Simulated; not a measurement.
# Al2Mg6Cl, a composed functional: a self-consistent calculation at fixed positions

Program: an electronic-structure code (development build), plane waves with its own PAW datasets. The cell is a crystal's, with a point defect. It was generated, and needn't be a real material.

## Input

Lengths are in Å, energies in eV and positions fractional. Keys for the starting density, mixing and convergence are left out.

```yaml
crystal:
  lattice:
    - [-2.295111, 2.188166, 4.500963]
    - [4.718006, 0.054589, 0.037773]
    - [2.40429, 6.898422, -4.616947]
  atoms:
    - { symbol: Al, position: [0.016986, 0.983227, 0.996353] }
    - { symbol: Al, position: [0.506623, 0.008466, 0.493587] }
    - { symbol: Mg, position: [0.247997, 0.518765, 0.254632] }
    - { symbol: Mg, position: [0.734338, 0.461816, 0.752319] }
    - { symbol: Mg, position: [0.351379, 0.719745, 0.866468] }
    - { symbol: Mg, position: [0.914955, 0.764142, 0.385083] }
    - { symbol: Mg, position: [0.120646, 0.247987, 0.616669] }
    - { symbol: Mg, position: [0.652508, 0.263801, 0.118418] }
    - { symbol: Cl, position: [0.92451, 0.316285, 0.3827] }
kpoints:
  mp_grid: { grid: [4, 4, 3], shift: [0.5, 0.5, 0.0] }
magnetization:
  spin_polarized: false
scf:
  occupations: { method: fermi_dirac }
  lower_state_search: "off"
hamiltonian:
  pseudopotentials: { kind: paw }
  xc: { exchange: { rpw86: 0.84, slater: 0.16 }, correlation: pbe }
total_charge: -1
basis:
  ecutwfc: 420
```

## Result

- Free energy: -13714.7858 eV per cell, -1523.8651 eV per atom (its zero depends on the PAW datasets)
- Energy extrapolated to zero smearing: -13714.7242 eV per cell
- Valence electrons: 74
- k-points at the start of the run: 24
- Spin: not polarised

Electrons near each atom are the smooth valence density's integral over a sphere (radii in Å: Al 1.40, Mg 1.40, Cl 1.28). The spheres may overlap, only waves up to 11 Å⁻¹ are summed, and the values aren't ionic charges.

| Atom | Electrons |
|---|---|
| Al 1 | 1.84 |
| Al 2 | 1.99 |
| Mg 3 | 9.31 |
| Mg 4 | 8.87 |
| Mg 5 | 8.85 |
| Mg 6 | 9.27 |
| Mg 7 | 9.32 |
| Mg 8 | 8.94 |
| Cl 9 | 6.75 |

Long-wave Fourier components of the smooth valence density, as its integral over the cell times exp(-iG·r), in electrons:

| h k l | d, Å | Re | Im |
|---|---|---|---|
| 0 0 1 | 8.210 | -5.61 | -3.52 |
| 1 0 0 | 4.985 | 7.48 | 0.80 |
| 1 0 -1 | 4.547 | -18.0 | 5.01 |
| 0 1 0 | 4.215 | -16.6 | -5.33 |
| 1 -1 -1 | 4.159 | -12.4 | -5.22 |
| 0 1 1 | 4.120 | -1.19 | 2.99 |
| 0 0 2 | 4.105 | -11.4 | 5.39 |
| 1 0 1 | 4.022 | -15.6 | -4.45 |
| 1 -1 0 | 4.019 | -7.01 | 2.59 |
| 0 1 -1 | 3.465 | -0.33 | 1.91 |
| 1 -1 -2 | 3.463 | 4.50 | 2.24 |
| 1 0 -2 | 3.407 | 0.80 | -3.03 |
| 0 1 2 | 3.311 | -9.72 | -2.99 |
| 1 -1 1 | 3.233 | -9.45 | 1.11 |

This state isn't known to be the ground state.
